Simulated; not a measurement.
# FSn, PBE: a self-consistent calculation at fixed positions

Program: an electronic-structure code (development build), plane waves with its own PAW datasets. The system is an isolated atom, molecule or cluster in a periodic box.

## Input

Lengths are in Å, energies in eV and positions fractional. Keys for the starting density, mixing and convergence are left out.

```yaml
crystal:
  lattice:
    - [5.956764, 0.0, 0.0]
    - [0.0, 11.030751, 0.0]
    - [0.0, 0.0, 6.741245]
  atoms:
    - { symbol: F, position: [0.345526, 0.679518, 0.109146] }
    - { symbol: Sn, position: [0.257467, 0.8738, 0.318526] }
kpoints:
  mp_grid: { grid: [1, 1, 1], shift: [0.0, 0.0, 0.0] }
magnetization:
  spin_polarized: false
scf:
  occupations: { method: fermi_dirac }
  lower_state_search: "off"
hamiltonian:
  pseudopotentials: { kind: paw }
  xc: pbe
basis:
  ecutwfc: 420
```

## Result

- Free energy: -6829.1986 eV per cell, -3414.5993 eV per atom (its zero depends on the PAW datasets)
- Energy extrapolated to zero smearing: -6829.0891 eV per cell
- Valence electrons: 21
- k-points at the start of the run: 1
- Spin: not polarised

Electrons near each atom are the smooth valence density's integral over a sphere (radii in Å: F 0.96, Sn 1.40). The spheres may overlap, only waves up to 11 Å⁻¹ are summed, and the values aren't ionic charges.

| Atom | Electrons |
|---|---|
| F 1 | 6.53 |
| Sn 2 | 11.85 |

Long-wave Fourier components of the smooth valence density, as its integral over the cell times exp(-iG·r), in electrons:

| h k l | d, Å | Re | Im |
|---|---|---|---|
| 0 1 0 | 11.031 | 5.93 | 15.7 |
| 0 0 1 | 6.741 | 0.46 | -15.3 |
| 1 0 0 | 5.957 | -4.43 | -17.3 |
| 0 1 1 | 5.752 | 5.66 | -4.09 |
| 0 1 -1 | 5.752 | -16.9 | 6.83 |
| 0 2 0 | 5.515 | -4.40 | 6.02 |
| 1 1 0 | 5.241 | 14.2 | -9.26 |
| 1 -1 0 | 5.241 | -11.7 | -1.66 |
| 1 0 1 | 4.464 | -15.5 | 2.99 |
| 1 0 -1 | 4.464 | 10.2 | -2.52 |
| 0 2 1 | 4.269 | 3.01 | -5.52 |
| 0 2 -1 | 4.269 | -9.13 | -10.7 |
| 1 1 1 | 4.138 | -5.40 | -7.82 |
| 1 1 -1 | 4.138 | 9.29 | 12.4 |

This state isn't known to be the ground state.
